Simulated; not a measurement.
# BaP2O8ZrPb, r2SCAN: a self-consistent calculation at fixed positions

Program: an electronic-structure code (development build), plane waves with its own PAW datasets. The cell is a crystal's, with a point defect. It was generated, and needn't be a real material.

## Input

Lengths are in Å, energies in eV and positions fractional. Keys for the starting density, mixing and convergence are left out.

```yaml
crystal:
  lattice:
    - [5.457429, 0.014369, -0.038191]
    - [-2.716271, 4.677982, 0.172554]
    - [-0.057247, 0.26562, 7.96998]
  atoms:
    - { symbol: Ba, position: [0.990779, 0.980047, 0.00269] }
    - { symbol: P, position: [0.340887, 0.673337, 0.744217] }
    - { symbol: P, position: [0.666808, 0.341758, 0.261547] }
    - { symbol: O, position: [0.339976, 0.661248, 0.925834] }
    - { symbol: O, position: [0.67178, 0.341359, 0.068618] }
    - { symbol: Zr, position: [0.005614, 0.0056, 0.496448] }
    - { symbol: O, position: [0.187533, 0.355933, 0.663993] }
    - { symbol: O, position: [0.661291, 0.820106, 0.662748] }
    - { symbol: O, position: [0.171547, 0.822765, 0.667833] }
    - { symbol: O, position: [0.335548, 0.175142, 0.33594] }
    - { symbol: O, position: [0.822076, 0.642007, 0.331015] }
    - { symbol: O, position: [0.820902, 0.172168, 0.330859] }
    - { symbol: Pb, position: [0.645804, 0.322139, 0.769336] }
kpoints:
  mp_grid: { grid: [4, 4, 3], shift: [0.5, 0.5, 0.0] }
magnetization:
  spin_polarized: false
scf:
  occupations: { method: fermi_dirac, width: 0.0673 }
  lower_state_search: "off"
hamiltonian:
  pseudopotentials: { kind: paw }
  xc: r2scan
basis:
  ecutwfc: 500
```

## Result

- Free energy: -28157.7225 eV per cell, -2165.9787 eV per atom (its zero depends on the PAW datasets)
- Energy extrapolated to zero smearing: -28157.7010 eV per cell
- Valence electrons: 94
- k-points at the start of the run: 24
- Spin: not polarised

Electrons near each atom are the smooth valence density's integral over a sphere (radii in Å: Ba 1.40, P 1.39, O 0.95, Zr 1.40, Pb 1.40). The spheres may overlap, only waves up to 11 Å⁻¹ are summed, and the values aren't ionic charges.

| Atom | Electrons |
|---|---|
| Ba 1 | 7.31 |
| P 2 | 9.03 |
| P 3 | 8.81 |
| O 4 | 5.96 |
| O 5 | 5.90 |
| Zr 6 | 10.25 |
| O 7 | 5.82 |
| O 8 | 5.87 |
| O 9 | 5.90 |
| O 10 | 5.87 |
| O 11 | 5.92 |
| O 12 | 5.90 |
| Pb 13 | 12.03 |

Long-wave Fourier components of the smooth valence density, as its integral over the cell times exp(-iG·r), in electrons:

| h k l | d, Å | Re | Im |
|---|---|---|---|
| 0 0 1 | 7.956 | -8.23 | 12.1 |
| 1 0 0 | 4.726 | 3.24 | 8.59 |
| 1 -1 0 | 4.701 | 6.36 | -9.92 |
| 0 1 0 | 4.677 | 3.91 | -8.67 |
| 0 1 1 | 4.154 | -17.8 | -4.58 |
| 1 -1 -1 | 4.131 | -1.39 | 3.02 |
| 1 0 1 | 4.101 | -0.14 | -4.84 |
| 1 0 -1 | 4.027 | -18.6 | 8.33 |
| 0 0 2 | 3.978 | -10.3 | 2.78 |
| 1 -1 1 | 3.969 | -17.2 | -5.44 |
| 0 1 -1 | 3.921 | -0.88 | 4.25 |
| 0 1 2 | 3.134 | 14.3 | 6.18 |
| 1 -1 -2 | 3.108 | 7.18 | 7.78 |
| 1 0 2 | 3.075 | 8.21 | -7.27 |

This state isn't known to be the ground state.
